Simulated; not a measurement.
# Cs2Br2, HSE06: a self-consistent calculation at fixed positions

Program: an electronic-structure code (development build), plane waves with its own PAW datasets. The cell is strained, with displaced atoms. It was generated, and needn't be a real material.

## Input

Lengths are in Å, energies in eV and positions fractional. Keys for the starting density, mixing and convergence are left out.

```yaml
crystal:
  lattice:
    - [4.266185, -0.086156, -4.149075]
    - [0.032567, 4.062232, 0.118723]
    - [4.37495, 0.151291, 4.257839]
  atoms:
    - { symbol: Cs, position: [0.980808, 0.97224, 0.005417] }
    - { symbol: Cs, position: [0.525304, 0.018691, 0.503772] }
    - { symbol: Br, position: [0.000132, 0.5595, 0.494988] }
    - { symbol: Br, position: [0.470761, 0.522643, 0.991376] }
kpoints:
  mp_grid: { grid: [2, 3, 2], shift: [0, 0, 0] }
magnetization:
  spin_polarized: false
scf:
  occupations: { method: gaussian, width: 0.2487 }
hamiltonian:
  pseudopotentials: { kind: paw }
  xc: hse06
basis:
  ecutwfc: 420
```

## Result

The hybrid ran on the mesh above. Its free energy and density were then corrected to a 3×5×3 mesh, by adding the change that a PBE run showed between the two meshes.

- Free energy: -16928.6756 eV per cell, -4232.1689 eV per atom (its zero depends on the PAW datasets)
- Valence electrons: 32
- k-points at the start of the run: 8
- Spin: not polarised

Electrons near each atom are the smooth valence density's integral over a sphere (radii in Å: Cs 1.40, Br 1.40). The spheres may overlap, only waves up to 11 Å⁻¹ are summed, and the values aren't ionic charges.

| Atom | Electrons |
|---|---|
| Cs 1 | 6.71 |
| Cs 2 | 6.70 |
| Br 3 | 6.14 |
| Br 4 | 6.13 |

Long-wave Fourier components of the smooth valence density, as its integral over the cell times exp(-iG·r), in electrons:

| h k l | d, Å | Re | Im |
|---|---|---|---|
| 0 0 1 | 6.096 | -0.01 | 0.07 |
| 1 0 0 | 5.947 | 0.13 | 0.75 |
| 1 0 1 | 4.319 | 0.68 | -1.75 |
| 1 0 -1 | 4.197 | 0.54 | -0.36 |
| 0 1 0 | 4.057 | 0.82 | 2.54 |
| 0 1 1 | 3.461 | -0.20 | 0.16 |
| 1 -1 0 | 3.400 | 0.06 | -0.21 |
| 1 1 0 | 3.305 | 0.21 | 3.42 |
| 0 1 -1 | 3.300 | -0.27 | 0.39 |
| 0 0 2 | 3.048 | 12.1 | 0.17 |
| 1 -1 -1 | 3.004 | 11.5 | 1.66 |
| 1 1 1 | 2.979 | 11.2 | -0.80 |
| 2 0 0 | 2.973 | 11.1 | 0.81 |
| 1 -1 1 | 2.936 | 10.8 | 1.71 |

This state isn't known to be the ground state.
